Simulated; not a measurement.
# NaScSe2, PBE: a self-consistent calculation at fixed positions

Program: an electronic-structure code (development build), plane waves with its own PAW datasets. The cell matches entry 7062019 of the Crystallography Open Database, at 0.984 times its volume per atom.

## Input

Lengths are in Å, energies in eV and positions fractional. Keys for the starting density, mixing and convergence are left out.

```yaml
crystal:
  lattice:
    - [1.948819, 3.375454, 0.0]
    - [-1.948819, 3.375454, 0.0]
    - [0.0, -2.250299, 6.86487]
  atoms:
    - { symbol: Na, position: [0.0, 0.0, 0.0] }
    - { symbol: Sc, position: [0.5, 0.5, 0.5] }
    - { symbol: Se, position: [0.23958, 0.23958, 0.71874] }
    - { symbol: Se, position: [0.76042, 0.76042, 0.28126] }
kpoints:
  mp_grid: { grid: [5, 5, 3], shift: [0.5, 0.5, 0.5] }
magnetization:
  spin_polarized: false
scf:
  occupations: { method: fermi_dirac }
  lower_state_search: "off"
hamiltonian:
  pseudopotentials: { kind: paw }
  xc: pbe
basis:
  ecutwfc: 420
```

## Result

- Free energy: -14566.7328 eV per cell, -3641.6832 eV per atom (its zero depends on the PAW datasets)
- Energy extrapolated to zero smearing: -14566.7327 eV per cell
- Valence electrons: 52
- k-points at the start of the run: 24
- Spin: not polarised

Electrons near each atom are the smooth valence density's integral over a sphere (radii in Å: Na 1.40, Sc 1.40, Se 1.40). The spheres may overlap, only waves up to 11 Å⁻¹ are summed, and the values aren't ionic charges.

| Atom | Electrons |
|---|---|
| Na 1 | 8.24 |
| Sc 2 | 9.54 |
| Se 3 | 15.15 |
| Se 4 | 15.15 |

Long-wave Fourier components of the smooth valence density, as its integral over the cell times exp(-iG·r), in electrons:

| h k l | d, Å | Re | Im |
|---|---|---|---|
| 0 0 1 | 6.865 | -7.07 | 0.00 |
| 0 0 2 | 3.432 | -8.00 | 0.00 |
| 1 0 0 | 3.331 | 1.65 | 0.00 |
| 1 1 -1 | 3.331 | 1.65 | 0.00 |
| 0 1 0 | 3.331 | 1.65 | 0.00 |
| 1 0 -1 | 3.208 | -9.21 | 0.00 |
| 0 1 -1 | 3.208 | -9.21 | 0.00 |
| 1 1 0 | 3.208 | -9.21 | 0.00 |
| 1 0 1 | 2.823 | 32.7 | 0.00 |
| 0 1 1 | 2.823 | 32.7 | 0.00 |
| 1 1 -2 | 2.823 | 32.7 | 0.00 |
| 1 0 -2 | 2.611 | 7.10 | 0.00 |
| 1 1 1 | 2.611 | 7.09 | 0.00 |
| 0 1 -2 | 2.611 | 7.10 | 0.00 |

This state isn't known to be the ground state.
